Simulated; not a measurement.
# C4Tl2B4, a composed functional: a self-consistent calculation at fixed positions

Program: an electronic-structure code (development build), plane waves with its own PAW datasets. The cell is a known structure type with other elements put in, at an estimated volume. It was generated, and needn't be a real material.

## Input

Lengths are in Å, energies in eV and positions fractional. Keys for the starting density, mixing and convergence are left out.

```yaml
crystal:
  lattice:
    - [3.810587, 0.0, 0.0]
    - [0.0, 3.810587, 0.0]
    - [0.0, 0.0, 7.900452]
  atoms:
    - { symbol: C, position: [0.173, 0.5, 0.25] }
    - { symbol: C, position: [0.5, 0.827, 0.75] }
    - { symbol: C, position: [0.827, 0.5, 0.25] }
    - { symbol: C, position: [0.5, 0.173, 0.75] }
    - { symbol: Tl, position: [0.0, 0.0, 0.0] }
    - { symbol: Tl, position: [0.0, 0.0, 0.5] }
    - { symbol: B, position: [0.5, 0.226, 0.25] }
    - { symbol: B, position: [0.226, 0.5, 0.75] }
    - { symbol: B, position: [0.5, 0.774, 0.25] }
    - { symbol: B, position: [0.774, 0.5, 0.75] }
kpoints:
  mp_grid: { grid: [5, 5, 3], shift: [0.0, 0.0, 0.0] }
magnetization:
  spin_polarized: false
scf:
  occupations: { method: gaussian, width: 0.0948 }
  lower_state_search: "off"
hamiltonian:
  pseudopotentials: { kind: paw }
  xc: { exchange: r2scan, correlation: pbe }
basis:
  ecutwfc: 500
```

## Result

- Free energy: -24541.1379 eV per cell, -2454.1138 eV per atom (its zero depends on the PAW datasets)
- Energy extrapolated to zero smearing: -24541.1326 eV per cell
- Valence electrons: 54
- k-points at the start of the run: 12
- Spin: not polarised

Electrons near each atom are the smooth valence density's integral over a sphere (radii in Å: C 1.06, Tl 1.40, B 1.15). The spheres may overlap, only waves up to 11 Å⁻¹ are summed, and the values aren't ionic charges.

| Atom | Electrons |
|---|---|
| C 1 | 4.55 |
| C 2 | 4.55 |
| C 3 | 4.55 |
| C 4 | 4.55 |
| Tl 5 | 11.29 |
| Tl 6 | 11.29 |
| B 7 | 3.38 |
| B 8 | 3.38 |
| B 9 | 3.38 |
| B 10 | 3.38 |

Long-wave Fourier components of the smooth valence density, as its integral over the cell times exp(-iG·r), in electrons:

| h k l | d, Å | Re | Im |
|---|---|---|---|
| 0 0 2 | 3.950 | -1.87 | 0.00 |
| 0 1 0 | 3.811 | 11.1 | 0.00 |
| 1 0 0 | 3.811 | 11.1 | 0.00 |
| 0 1 1 | 3.432 | 0.00 | 3.98 |
| 0 1 -1 | 3.432 | 0.00 | -3.98 |
| 1 0 1 | 3.432 | 0.00 | -3.98 |
| 1 0 -1 | 3.432 | 0.00 | 3.98 |
| 0 1 2 | 2.743 | 16.8 | 0.00 |
| 0 1 -2 | 2.743 | 16.8 | 0.00 |
| 1 0 2 | 2.743 | 16.8 | 0.00 |
| 1 0 -2 | 2.743 | 16.8 | 0.00 |
| 1 1 0 | 2.695 | 7.57 | 0.00 |
| 1 -1 0 | 2.695 | 7.57 | 0.00 |
| 1 1 2 | 2.226 | 12.8 | 0.00 |

This state isn't known to be the ground state.
